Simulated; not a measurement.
# Ca2C2N4, r2SCAN: a self-consistent calculation at fixed positions

Program: an electronic-structure code (development build), plane waves with its own PAW datasets. The cell is strained, with displaced atoms. It was generated, and needn't be a real material.

## Input

Lengths are in Å, energies in eV and positions fractional. Keys for the starting density, mixing and convergence are left out.

```yaml
crystal:
  lattice:
    - [2.91087, -5.206749, -3.302752]
    - [-0.021594, 2.115462, -3.296865]
    - [3.772347, 3.651359, 0.031051]
  atoms:
    - { symbol: Ca, position: [0.998638, 0.029124, 0.960355] }
    - { symbol: Ca, position: [0.499061, 0.535441, 0.024048] }
    - { symbol: C, position: [0.247867, 0.252263, 0.442306] }
    - { symbol: C, position: [0.777667, 0.691168, 0.510403] }
    - { symbol: "N", position: [0.215396, 0.435122, 0.10773] }
    - { symbol: "N", position: [0.719967, 0.9672, 0.109003] }
    - { symbol: "N", position: [0.324904, 0.04387, 0.897793] }
    - { symbol: "N", position: [0.847727, 0.518259, 0.963862] }
kpoints:
  mp_grid: { grid: [3, 5, 4], shift: [0.5, 0.0, 0.5] }
magnetization:
  spin_polarized: false
scf:
  occupations: { method: fermi_dirac, width: 0.0769 }
  lower_state_search: "off"
hamiltonian:
  pseudopotentials: { kind: paw }
  xc: r2scan
basis:
  ecutwfc: 500
```

## Result

- Free energy: -5669.8028 eV per cell, -708.7254 eV per atom (its zero depends on the PAW datasets)
- Energy extrapolated to zero smearing: -5669.7814 eV per cell
- Valence electrons: 48
- k-points at the start of the run: 30
- Spin: not polarised

Electrons near each atom are the smooth valence density's integral over a sphere (radii in Å: Ca 1.40, C 1.06, N 1.02). The spheres may overlap, only waves up to 11 Å⁻¹ are summed, and the values aren't ionic charges.

| Atom | Electrons |
|---|---|
| Ca 1 | 8.85 |
| Ca 2 | 8.86 |
| C 3 | 3.27 |
| C 4 | 3.05 |
| N 5 | 4.70 |
| N 6 | 4.45 |
| N 7 | 4.50 |
| N 8 | 4.48 |

Long-wave Fourier components of the smooth valence density, as the integral over the cell of the density times exp(-iG·r), in electrons:

| h k l | d, Å | Re | Im |
|---|---|---|---|
| 1 0 0 | 6.617 | 1.36 | -0.33 |
| 0 0 1 | 4.740 | 23.2 | -1.93 |
| 1 0 -1 | 4.387 | -0.09 | -2.05 |
| 0 1 0 | 3.631 | -0.83 | -1.29 |
| 0 1 1 | 3.609 | -0.13 | 2.99 |
| 1 0 1 | 3.476 | 0.56 | 2.03 |
| 1 -1 -1 | 3.311 | -1.59 | 4.74 |
| 2 0 0 | 3.308 | -2.41 | 4.41 |
| 1 1 0 | 3.303 | -1.13 | -1.98 |
| 2 0 -1 | 3.085 | 12.1 | -0.88 |
| 1 -1 0 | 3.076 | 13.8 | 1.63 |
| 1 1 1 | 3.043 | 14.4 | -0.33 |
| 2 -1 -1 | 2.570 | 0.09 | -2.09 |
| 2 1 0 | 2.555 | -0.68 | 0.62 |

This state isn't known to be the ground state.
